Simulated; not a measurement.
# CuRuSb2, PBE with spin-orbit coupling: a self-consistent calculation at fixed positions

Program: an electronic-structure code (development build), plane waves with its own PAW datasets. The cell is a known structure type with other elements put in, at an estimated volume. It was generated, and needn't be a real material.

## Input

Lengths are in Å, energies in eV and positions fractional. Keys for the starting density, mixing and convergence are left out.

```yaml
crystal:
  lattice:
    - [4.0867043, 0.0, 0.0]
    - [-2.04335215, 3.5391911, 0.0]
    - [0.0, 0.0, 5.18348643]
  atoms:
    - { symbol: Cu, position: [0.0, 0.0, 0.0], spin: 1, spin_axis: [0.0, 0.0, 1.0] }
    - { symbol: Ru, position: [0.0, 0.0, 0.5], spin: 2, spin_axis: [0.0, 0.0, 1.0] }
    - { symbol: Sb, position: [0.33333, 0.66667, 0.2703] }
    - { symbol: Sb, position: [0.66667, 0.33333, 0.7297] }
kpoints:
  mp_grid: { grid: [5, 5, 4], shift: [0.0, 0.0, 0.0] }
magnetization:
  noncollinear: true
  spin_orbit: true
scf:
  occupations: { method: fermi_dirac, width: 0.0189 }
hamiltonian:
  pseudopotentials: { kind: paw_fr }
  xc: pbe
basis:
  ecutwfc: 420
```

## Result

- Free energy: -25479.5861 eV per cell, -6369.8965 eV per atom (its zero depends on the PAW datasets)
- Energy extrapolated to zero smearing: -25479.5846 eV per cell
- Valence electrons: 65
- k-points at the start of the run: 17
- Spin: spinor wavefunctions, with every site's spin moment under 0.01 μB

Electrons near each atom are the smooth valence density's integral over a sphere (radii in Å: Cu 1.40, Ru 1.40, Sb 1.40). The spheres may overlap, only waves up to 11 Å⁻¹ are summed, and the values aren't ionic charges.

| Atom | Electrons |
|---|---|
| Cu 1 | 18.67 |
| Ru 2 | 15.52 |
| Sb 3 | 13.22 |
| Sb 4 | 13.22 |

Long-wave Fourier components of the smooth valence density, as its integral over the cell times exp(-iG·r), in electrons:

| h k l | d, Å | Re | Im |
|---|---|---|---|
| 0 0 1 | 5.184 | 0.67 | 0.00 |
| 0 1 0 | 3.539 | 16.6 | 0.00 |
| 1 0 0 | 3.539 | 16.6 | 0.00 |
| 1 -1 0 | 3.539 | 16.6 | 0.00 |
| 0 1 1 | 2.923 | 20.9 | 0.00 |
| 0 1 -1 | 2.923 | -8.84 | 0.00 |
| 1 0 1 | 2.923 | -8.84 | 0.00 |
| 1 0 -1 | 2.923 | 20.9 | 0.00 |
| 1 -1 1 | 2.923 | 20.9 | 0.00 |
| 1 -1 -1 | 2.923 | -8.84 | 0.00 |
| 0 0 2 | 2.592 | 6.78 | 0.00 |
| 0 1 2 | 2.091 | 21.2 | 0.00 |
| 0 1 -2 | 2.091 | 26.6 | 0.00 |
| 1 0 2 | 2.091 | 26.6 | 0.00 |

This state isn't known to be the ground state.
